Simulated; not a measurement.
# Cd2PrAl2, PBE: a self-consistent calculation at fixed positions

Program: an electronic-structure code (development build), plane waves with its own PAW datasets. The cell is disordered. It was generated, and needn't be a real material.

## Input

Lengths are in Å, energies in eV and positions fractional. Keys for the starting density, mixing and convergence are left out.

```yaml
crystal:
  lattice:
    - [4.887582, 0.407159, -0.810713]
    - [-0.404057, 5.303315, 0.796091]
    - [0.507611, -0.188818, 4.850982]
  atoms:
    - { symbol: Cd, position: [0.636574, 0.540054, 0.52519] }
    - { symbol: Cd, position: [0.197293, 0.643354, 0.867867] }
    - { symbol: Pr, position: [0.290525, 0.050251, 0.329425] }
    - { symbol: Al, position: [0.708034, 0.869521, 0.929571] }
    - { symbol: Al, position: [0.779557, 0.335849, 0.056689] }
kpoints:
  mp_grid: { grid: [4, 4, 4], shift: [0.0, 0.5, 0.5] }
magnetization:
  spin_polarized: false
scf:
  occupations: { method: fermi_dirac }
  lower_state_search: "off"
hamiltonian:
  pseudopotentials: { kind: paw }
  xc: pbe
basis:
  ecutwfc: 420
```

## Result

- Free energy: -24517.7960 eV per cell, -4903.5592 eV per atom (its zero depends on the PAW datasets)
- Energy extrapolated to zero smearing: -24517.5156 eV per cell
- Valence electrons: 59
- k-points at the start of the run: 32
- Spin: not polarised

Electrons near each atom are the smooth valence density's integral over a sphere (radii in Å: Cd 1.40, Pr 1.40, Al 1.40). The spheres may overlap, only waves up to 11 Å⁻¹ are summed, and the values aren't ionic charges.

| Atom | Electrons |
|---|---|
| Cd 1 | 18.81 |
| Cd 2 | 18.81 |
| Pr 3 | 10.38 |
| Al 4 | 1.98 |
| Al 5 | 2.03 |

Long-wave Fourier components of the smooth valence density, as its integral over the cell times exp(-iG·r), in electrons:

| h k l | d, Å | Re | Im |
|---|---|---|---|
| 0 1 0 | 5.350 | -18.2 | 14.7 |
| 1 0 0 | 4.961 | -8.06 | -8.81 |
| 0 0 1 | 4.847 | -6.57 | 7.32 |
| 0 1 1 | 3.786 | -7.02 | -9.75 |
| 1 -1 0 | 3.658 | -1.90 | -10.1 |
| 1 1 0 | 3.618 | 10.9 | -6.84 |
| 1 0 -1 | 3.579 | 11.0 | -19.4 |
| 0 1 -1 | 3.425 | 16.3 | 19.0 |
| 1 0 1 | 3.365 | 16.1 | -12.4 |
| 1 -1 -1 | 3.094 | -12.8 | 21.5 |
| 1 1 1 | 2.932 | -10.1 | 29.8 |
| 1 1 -1 | 2.868 | 10.5 | 12.6 |
| 1 -1 1 | 2.772 | -25.0 | 5.20 |
| 0 2 0 | 2.675 | 11.6 | -20.3 |

This state isn't known to be the ground state.
